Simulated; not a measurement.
# Zn2Cr4S8, a composed functional: a self-consistent calculation at fixed positions

Program: an electronic-structure code (development build), plane waves with its own PAW datasets. The cell matches entry 9012048 of the Crystallography Open Database, at 1.045 times its volume per atom.

## Input

Lengths are in Å, energies in eV and positions fractional. Keys for the starting density, mixing and convergence are left out.

```yaml
crystal:
  lattice:
    - [0.0, 5.066648, 5.066648]
    - [5.066648, 0.0, 5.066648]
    - [5.066648, 5.066648, 0.0]
  atoms:
    - { symbol: Zn, position: [0.0, 0.0, 0.0] }
    - { symbol: Zn, position: [0.25, 0.25, 0.25] }
    - { symbol: Cr, position: [0.625, 0.625, 0.625] }
    - { symbol: Cr, position: [0.125, 0.625, 0.625] }
    - { symbol: Cr, position: [0.625, 0.625, 0.125] }
    - { symbol: Cr, position: [0.625, 0.125, 0.625] }
    - { symbol: S, position: [0.3842, 0.3842, 0.3842] }
    - { symbol: S, position: [0.4026, 0.8658, 0.8658] }
    - { symbol: S, position: [0.3842, 0.3842, 0.8474] }
    - { symbol: S, position: [0.8658, 0.4026, 0.8658] }
    - { symbol: S, position: [0.8474, 0.3842, 0.3842] }
    - { symbol: S, position: [0.8658, 0.8658, 0.8658] }
    - { symbol: S, position: [0.3842, 0.8474, 0.3842] }
    - { symbol: S, position: [0.8658, 0.8658, 0.4026] }
kpoints:
  mp_grid: { grid: [3, 3, 3], shift: [0.0, 0.0, 0.0] }
magnetization:
  spin_polarized: false
scf:
  occupations: { method: fermi_dirac }
  lower_state_search: "off"
hamiltonian:
  pseudopotentials: { kind: paw }
  xc:
    exchange: { pbe: { weight: 1.0, kappa: 0.796, mu: 0.1671 } }
    correlation: lyp
basis:
  ecutwfc: 420
```

## Result

- Free energy: -27182.0589 eV per cell, -1941.5756 eV per atom (its zero depends on the PAW datasets)
- Energy extrapolated to zero smearing: -27181.6197 eV per cell
- Valence electrons: 128
- k-points at the start of the run: 4
- Spin: not polarised

Electrons near each atom are the smooth valence density's integral over a sphere (radii in Å: Zn 1.40, Cr 1.40, S 1.32). The spheres may overlap, only waves up to 11 Å⁻¹ are summed, and the values aren't ionic charges.

| Atom | Electrons |
|---|---|
| Zn 1 | 11.39 |
| Zn 2 | 11.39 |
| Cr 3 | 13.32 |
| Cr 4 | 13.32 |
| Cr 5 | 13.32 |
| Cr 6 | 13.32 |
| S 7 | 5.40 |
| S 8 | 5.40 |
| S 9 | 5.40 |
| S 10 | 5.40 |
| S 11 | 5.40 |
| S 12 | 5.40 |
| S 13 | 5.40 |
| S 14 | 5.40 |

Long-wave Fourier components of the smooth valence density, as its integral over the cell times exp(-iG·r), in electrons:

| h k l | d, Å | Re | Im |
|---|---|---|---|
| 0 1 0 | 5.851 | -9.14 | 9.14 |
| 1 0 0 | 5.851 | -9.14 | 9.14 |
| 1 1 1 | 5.851 | -9.14 | -9.14 |
| 0 0 1 | 5.851 | -9.14 | 9.14 |
| 0 1 -1 | 3.583 | 18.5 | 0.00 |
| 1 0 -1 | 3.583 | 18.5 | 0.00 |
| 1 1 2 | 3.583 | 18.5 | 0.00 |
| 1 2 1 | 3.583 | 18.5 | 0.00 |
| 1 -1 0 | 3.583 | 18.5 | 0.00 |
| 2 1 1 | 3.583 | 18.5 | 0.00 |
| 0 2 1 | 3.055 | 21.4 | 21.4 |
| 2 0 1 | 3.055 | 21.4 | 21.4 |
| 2 2 1 | 3.055 | 21.4 | -21.4 |
| 1 2 0 | 3.055 | 21.4 | 21.4 |

This state isn't known to be the ground state.
